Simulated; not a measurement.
# MnO2, HSE06: a self-consistent calculation at fixed positions

Program: an electronic-structure code (development build), plane waves with its own PAW datasets. The cell is a known structure type with other elements put in, at an estimated volume. It was generated, and needn't be a real material.

## Input

Lengths are in Å, energies in eV and positions fractional. Keys for the starting density, mixing and convergence are left out.

```yaml
crystal:
  lattice:
    - [0.0, 2.330423, 2.330423]
    - [2.330423, 0.0, 2.330423]
    - [2.330423, 2.330423, 0.0]
  atoms:
    - { symbol: Mn, position: [0.0, 0.0, 0.0] }
    - { symbol: O, position: [0.25, 0.25, 0.25] }
    - { symbol: O, position: [0.75, 0.75, 0.75] }
kpoints:
  mp_grid: { grid: [4, 4, 4], shift: [0, 0, 0] }
magnetization:
  spin_polarized: false
scf:
  occupations: { method: fermi_dirac }
hamiltonian:
  pseudopotentials: { kind: paw }
  xc: hse06
basis:
  ecutwfc: 420
```

## Result

The hybrid ran on the mesh above. Its free energy and density were then corrected to a 7×7×7 mesh, by adding the change that a PBE run showed between the two meshes.

- Free energy: -5028.5373 eV per cell, -1676.1791 eV per atom (its zero depends on the PAW datasets)
- Valence electrons: 27
- k-points at the start of the run: 8
- Spin: not polarised

Electrons near each atom are the smooth valence density's integral over a sphere (radii in Å: Mn 1.40, O 0.95). The spheres may overlap, only waves up to 11 Å⁻¹ are summed, and the values aren't ionic charges.

| Atom | Electrons |
|---|---|
| Mn 1 | 15.33 |
| O 2 | 5.69 |
| O 3 | 5.69 |

Long-wave Fourier components of the smooth valence density, as its integral over the cell times exp(-iG·r), in electrons:

| h k l | d, Å | Re | Im |
|---|---|---|---|
| 0 0 1 | 2.691 | 9.56 | 0.00 |
| 0 1 0 | 2.691 | 9.56 | 0.00 |
| 1 0 0 | 2.691 | 9.56 | 0.00 |
| 1 1 1 | 2.691 | 9.56 | 0.00 |
| 0 1 1 | 2.330 | 1.36 | 0.00 |
| 1 0 1 | 2.330 | 1.36 | 0.00 |
| 1 1 0 | 2.330 | 1.36 | 0.00 |
| 0 1 -1 | 1.648 | 10.3 | 0.00 |
| 1 0 -1 | 1.648 | 10.3 | 0.00 |
| 1 1 2 | 1.648 | 10.3 | 0.00 |
| 1 2 1 | 1.648 | 10.3 | 0.00 |
| 1 -1 0 | 1.648 | 10.3 | 0.00 |
| 2 1 1 | 1.648 | 10.3 | 0.00 |
| 0 1 2 | 1.405 | 4.62 | 0.00 |

A later search on this cell and these settings reached a state 24 meV per atom lower, so the state above isn't the ground state.
